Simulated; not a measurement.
# Hg4Sr4Ca4, r2SCAN: a self-consistent calculation at fixed positions

Program: an electronic-structure code (development build), plane waves with its own PAW datasets. The cell is a known structure type with other elements put in, at an estimated volume, with no exact symmetry. It was generated, and needn't be a real material.

## Input

Lengths are in Å, energies in eV and positions fractional. Keys for the starting density, mixing and convergence are left out.

```yaml
crystal:
  lattice:
    - [8.30766641, -0.00502543, 0.00070868]
    - [-0.0030652, 5.04689471, -0.02584592]
    - [0.00081179, -0.04851442, 9.45358086]
  atoms:
    - { symbol: Hg, position: [0.261616, 0.272746, 0.389023] }
    - { symbol: Hg, position: [0.229417, 0.762238, 0.872922] }
    - { symbol: Hg, position: [0.781228, 0.230775, 0.103267] }
    - { symbol: Hg, position: [0.737991, 0.751862, 0.593997] }
    - { symbol: Sr, position: [0.031066, 0.226857, 0.678138] }
    - { symbol: Sr, position: [0.463522, 0.747259, 0.171581] }
    - { symbol: Sr, position: [0.545528, 0.295268, 0.818805] }
    - { symbol: Sr, position: [0.959946, 0.745514, 0.326793] }
    - { symbol: Ca, position: [0.15238, 0.252131, 0.047614] }
    - { symbol: Ca, position: [0.336891, 0.74038, 0.567924] }
    - { symbol: Ca, position: [0.643459, 0.244209, 0.4181] }
    - { symbol: Ca, position: [0.838756, 0.75906, 0.912854] }
kpoints:
  mp_grid: { grid: [2, 4, 2], shift: [0.0, 0.5, 0.5] }
magnetization:
  spin_polarized: false
scf:
  occupations: { method: gaussian, width: 0.2197 }
  lower_state_search: "off"
hamiltonian:
  pseudopotentials: { kind: paw }
  xc: r2scan
basis:
  ecutwfc: 500
```

## Result

- Free energy: -76823.1123 eV per cell, -6401.9260 eV per atom (its zero depends on the PAW datasets)
- Energy extrapolated to zero smearing: -76822.9190 eV per cell
- Valence electrons: 160
- k-points at the start of the run: 8
- Spin: not polarised

Electrons near each atom are the smooth valence density's integral over a sphere (radii in Å: Hg 1.40, Sr 1.40, Ca 1.40). The spheres may overlap, only waves up to 11 Å⁻¹ are summed, and the values aren't ionic charges.

| Atom | Electrons |
|---|---|
| Hg 1 | 18.65 |
| Hg 2 | 18.68 |
| Hg 3 | 18.66 |
| Hg 4 | 18.67 |
| Sr 5 | 8.01 |
| Sr 6 | 7.98 |
| Sr 7 | 7.99 |
| Sr 8 | 7.99 |
| Ca 9 | 8.41 |
| Ca 10 | 8.43 |
| Ca 11 | 8.41 |
| Ca 12 | 8.43 |

Long-wave Fourier components of the smooth valence density, as its integral over the cell times exp(-iG·r), in electrons:

| h k l | d, Å | Re | Im |
|---|---|---|---|
| 0 0 1 | 9.453 | -1.77 | 2.26 |
| 1 0 0 | 8.308 | 3.14 | 0.41 |
| 1 0 1 | 6.241 | 11.5 | 2.00 |
| 1 0 -1 | 6.240 | 7.62 | -0.76 |
| 0 1 0 | 5.047 | -0.01 | 0.57 |
| 0 0 2 | 4.727 | 15.1 | 4.57 |
| 0 1 -1 | 4.471 | 32.7 | -4.15 |
| 0 1 1 | 4.433 | -26.0 | -2.78 |
| 1 -1 0 | 4.316 | 3.66 | 4.48 |
| 1 1 0 | 4.311 | 3.29 | 2.35 |
| 2 0 0 | 4.154 | -48.2 | 1.06 |
| 1 0 2 | 4.109 | 37.6 | 3.82 |
| 1 0 -2 | 4.108 | -36.6 | 4.33 |
| 1 -1 1 | 3.939 | -23.2 | 1.52 |

This state isn't known to be the ground state.
